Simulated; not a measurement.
# MgBr, a composed functional: a self-consistent calculation at fixed positions

Program: an electronic-structure code (development build), plane waves with its own PAW datasets. The cell is a known structure type with other elements put in, then strained and with its atoms displaced. It was generated, and needn't be a real material.

## Input

Lengths are in Å, energies in eV and positions fractional. Keys for the starting density, mixing and convergence are left out.

```yaml
crystal:
  lattice:
    - [3.936007, -0.00088, 0.002046]
    - [-0.00088, 3.945229, 0.000723]
    - [0.002046, 0.000723, 3.942432]
  atoms:
    - { symbol: Mg, position: [0.016004, 0.003065, 0.997715] }
    - { symbol: Br, position: [0.496802, 0.489913, 0.497664] }
kpoints:
  mp_grid: { grid: [5, 5, 5], shift: [0.5, 0.0, 0.5] }
magnetization:
  spin_polarized: false
scf:
  occupations: { method: fermi_dirac, width: 0.0218 }
  lower_state_search: "off"
hamiltonian:
  pseudopotentials: { kind: paw }
  xc:
    exchange: { pbe: { weight: 1.0, kappa: 0.851, mu: 0.2137 } }
    correlation: pbe
basis:
  ecutwfc: 420
```

## Result

- Free energy: -4704.7333 eV per cell, -2352.3667 eV per atom (its zero depends on the PAW datasets)
- Energy extrapolated to zero smearing: -4704.7306 eV per cell
- Valence electrons: 17
- k-points at the start of the run: 63
- Spin: not polarised

Electrons near each atom are the smooth valence density's integral over a sphere (radii in Å: Mg 1.40, Br 1.40). The spheres may overlap, only waves up to 11 Å⁻¹ are summed, and the values aren't ionic charges.

| Atom | Electrons |
|---|---|
| Mg 1 | 8.56 |
| Br 2 | 5.97 |

Long-wave Fourier components of the smooth valence density, as its integral over the cell times exp(-iG·r), in electrons:

| h k l | d, Å | Re | Im |
|---|---|---|---|
| 0 1 0 | 3.945 | 3.56 | -0.42 |
| 0 0 1 | 3.942 | 3.54 | 0.05 |
| 1 0 0 | 3.936 | 3.51 | -0.86 |
| 0 1 1 | 2.789 | 9.24 | 0.16 |
| 0 1 -1 | 2.788 | 9.24 | -0.11 |
| 1 -1 0 | 2.787 | 9.22 | -0.66 |
| 1 0 1 | 2.787 | 9.21 | -0.50 |
| 1 1 0 | 2.786 | 9.18 | -0.60 |
| 1 0 -1 | 2.784 | 9.18 | -0.76 |
| 1 -1 1 | 2.276 | 4.88 | -0.38 |
| 1 1 1 | 2.276 | 4.87 | -0.78 |
| 1 -1 -1 | 2.275 | 4.87 | -0.52 |
| 1 1 -1 | 2.274 | 4.84 | -0.92 |
| 0 2 0 | 1.973 | 6.39 | -0.14 |

This state isn't known to be the ground state.
